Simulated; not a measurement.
# TiNaS2, a composed functional: a self-consistent calculation at fixed positions

Program: an electronic-structure code (development build), plane waves with its own PAW datasets. The cell matches entry 1538532 of the Crystallography Open Database, at 0.972 times its volume per atom.

## Input

Lengths are in Å, energies in eV and positions fractional. Keys for the starting density, mixing and convergence are left out.

```yaml
crystal:
  lattice:
    - [1.718213, 2.97603, 0.0]
    - [-1.718213, 2.97603, 0.0]
    - [-1.718213, 0.992007, 6.795583]
  atoms:
    - { symbol: Ti, position: [0.0, 0.0, 0.0], spin: 1.0 }
    - { symbol: Na, position: [0.5, 0.0, 0.5], spin: 0.0 }
    - { symbol: S, position: [0.274, 0.452, 0.822], spin: 0.0 }
    - { symbol: S, position: [0.726, 0.548, 0.178], spin: 0.0 }
kpoints:
  mp_grid: { grid: [4, 4, 2], shift: [0, 0, 0] }
magnetization:
  spin_polarized: true
scf:
  occupations: { method: gaussian, width: 0.1106 }
hamiltonian:
  pseudopotentials: { kind: paw }
  xc: { exchange: pbesol, correlation: pbesol, exx: { coeff: 0.083 } }
basis:
  ecutwfc: 420
```

## Result

The hybrid ran on the mesh above. Its free energy and density were then corrected to a 6×6×3 mesh, by adding the change that a PBEsol run showed between the two meshes.

- Free energy: -5731.7122 eV per cell, -1432.9280 eV per atom (its zero depends on the PAW datasets)
- Valence electrons: 33
- k-points at the start of the run: 14
- Spin: collinear
- Total spin moment of the cell: about 0.0 μB

Electrons near each atom are the smooth valence density's integral over a sphere (radii in Å: Ti 1.40, Na 1.40, S 1.32). The spheres may overlap, only waves up to 11 Å⁻¹ are summed, and the values aren't ionic charges. The spin moments are the program's own, from other spheres that don't overlap.

| Atom | Electrons | Spin moment, μB |
|---|---|---|
| Ti 1 | 11.55 | 0.25 |
| Na 2 | 8.26 | 0.00 |
| S 3 | 5.61 | 0.00 |
| S 4 | 5.61 | 0.00 |

Long-wave Fourier components of the smooth valence density, as its integral over the cell times exp(-iG·r), in electrons:

| h k l | d, Å | Re | Im |
|---|---|---|---|
| 0 0 1 | 6.796 | 6.93 | 0.00 |
| 0 0 2 | 3.398 | 10.8 | 0.00 |
| 0 1 1 | 2.945 | -0.19 | 0.00 |
| 1 0 0 | 2.945 | -0.18 | 0.00 |
| 1 1 0 | 2.945 | -0.18 | 0.00 |
| 1 0 -1 | 2.857 | 8.85 | 0.00 |
| 1 1 1 | 2.857 | 8.85 | 0.00 |
| 0 1 0 | 2.857 | 8.84 | 0.00 |
| 0 1 2 | 2.570 | 15.8 | 0.00 |
| 1 0 1 | 2.570 | 15.8 | 0.00 |
| 1 1 -1 | 2.570 | 15.8 | 0.00 |
| 1 1 2 | 2.404 | -2.27 | 0.00 |
| 1 0 -2 | 2.404 | -2.27 | 0.00 |
| 0 1 -1 | 2.404 | -2.28 | 0.00 |

This state isn't known to be the ground state.
